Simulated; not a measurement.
# S12Br2Au2, r2SCAN: a self-consistent calculation at fixed positions

Program: an electronic-structure code (development build), plane waves with its own PAW datasets. The cell is a known structure type with other elements put in, at an estimated volume. It was generated, and needn't be a real material.

## Input

Lengths are in Å, energies in eV and positions fractional. Keys for the starting density, mixing and convergence are left out.

```yaml
crystal:
  lattice:
    - [6.127108, 0.0, 0.0]
    - [0.0, 6.596136, 0.0]
    - [-1.953971, 0.0, 9.699339]
  atoms:
    - { symbol: S, position: [0.353, 0.061, 0.293] }
    - { symbol: S, position: [0.647, 0.561, 0.707] }
    - { symbol: S, position: [0.807, 0.902, 0.424] }
    - { symbol: S, position: [0.193, 0.402, 0.576] }
    - { symbol: S, position: [0.724, 0.46, 0.377] }
    - { symbol: S, position: [0.276, 0.96, 0.623] }
    - { symbol: S, position: [0.291, 0.014, 0.954] }
    - { symbol: S, position: [0.709, 0.514, 0.046] }
    - { symbol: S, position: [0.182, 0.428, 0.922] }
    - { symbol: S, position: [0.818, 0.928, 0.078] }
    - { symbol: Br, position: [0.453, 0.248, 0.6721] }
    - { symbol: Br, position: [0.547, 0.748, 0.3279] }
    - { symbol: Au, position: [0.2596, 0.25, 0.0917] }
    - { symbol: Au, position: [0.7404, 0.75, 0.9083] }
    - { symbol: S, position: [0.228, 0.547, 0.228] }
    - { symbol: S, position: [0.772, 0.047, 0.772] }
kpoints:
  mp_grid: { grid: [3, 3, 2], shift: [0.0, 0.5, 0.0] }
magnetization:
  spin_polarized: false
scf:
  occupations: { method: fermi_dirac }
  lower_state_search: "off"
hamiltonian:
  pseudopotentials: { kind: paw }
  xc: r2scan
basis:
  ecutwfc: 500
```

## Result

- Free energy: -42761.3994 eV per cell, -2672.5875 eV per atom (its zero depends on the PAW datasets)
- Energy extrapolated to zero smearing: -42761.1243 eV per cell
- Valence electrons: 124
- k-points at the start of the run: 8
- Spin: not polarised

Electrons near each atom are the smooth valence density's integral over a sphere (radii in Å: S 1.32, Br 1.40, Au 1.40). The spheres may overlap, only waves up to 11 Å⁻¹ are summed, and the values aren't ionic charges.

| Atom | Electrons |
|---|---|
| S 1 | 5.23 |
| S 2 | 5.23 |
| S 3 | 5.38 |
| S 4 | 5.38 |
| S 5 | 5.10 |
| S 6 | 5.10 |
| S 7 | 5.30 |
| S 8 | 5.30 |
| S 9 | 5.46 |
| S 10 | 5.46 |
| Br 11 | 6.72 |
| Br 12 | 6.72 |
| Au 13 | 18.56 |
| Au 14 | 18.56 |
| S 15 | 5.14 |
| S 16 | 5.14 |

Long-wave Fourier components of the smooth valence density, as its integral over the cell times exp(-iG·r), in electrons:

| h k l | d, Å | Re | Im |
|---|---|---|---|
| 0 0 1 | 9.699 | 25.4 | 0.00 |
| 1 0 0 | 6.006 | -13.4 | 0.00 |
| 1 0 -1 | 5.628 | 18.4 | 0.00 |
| 0 1 1 | 5.454 | -6.17 | 2.13 |
| 0 1 -1 | 5.454 | 6.17 | -2.13 |
| 0 0 2 | 4.850 | 8.71 | 0.00 |
| 1 0 1 | 4.707 | -10.1 | 0.00 |
| 1 1 0 | 4.441 | -38.6 | -1.10 |
| 1 -1 0 | 4.441 | 38.6 | -1.10 |
| 1 1 -1 | 4.282 | -20.7 | -0.29 |
| 1 -1 -1 | 4.282 | 20.7 | -0.29 |
| 1 0 -2 | 4.200 | 39.2 | 0.00 |
| 0 1 2 | 3.907 | -28.5 | 1.63 |
| 0 1 -2 | 3.907 | 28.5 | -1.63 |

This state isn't known to be the ground state.
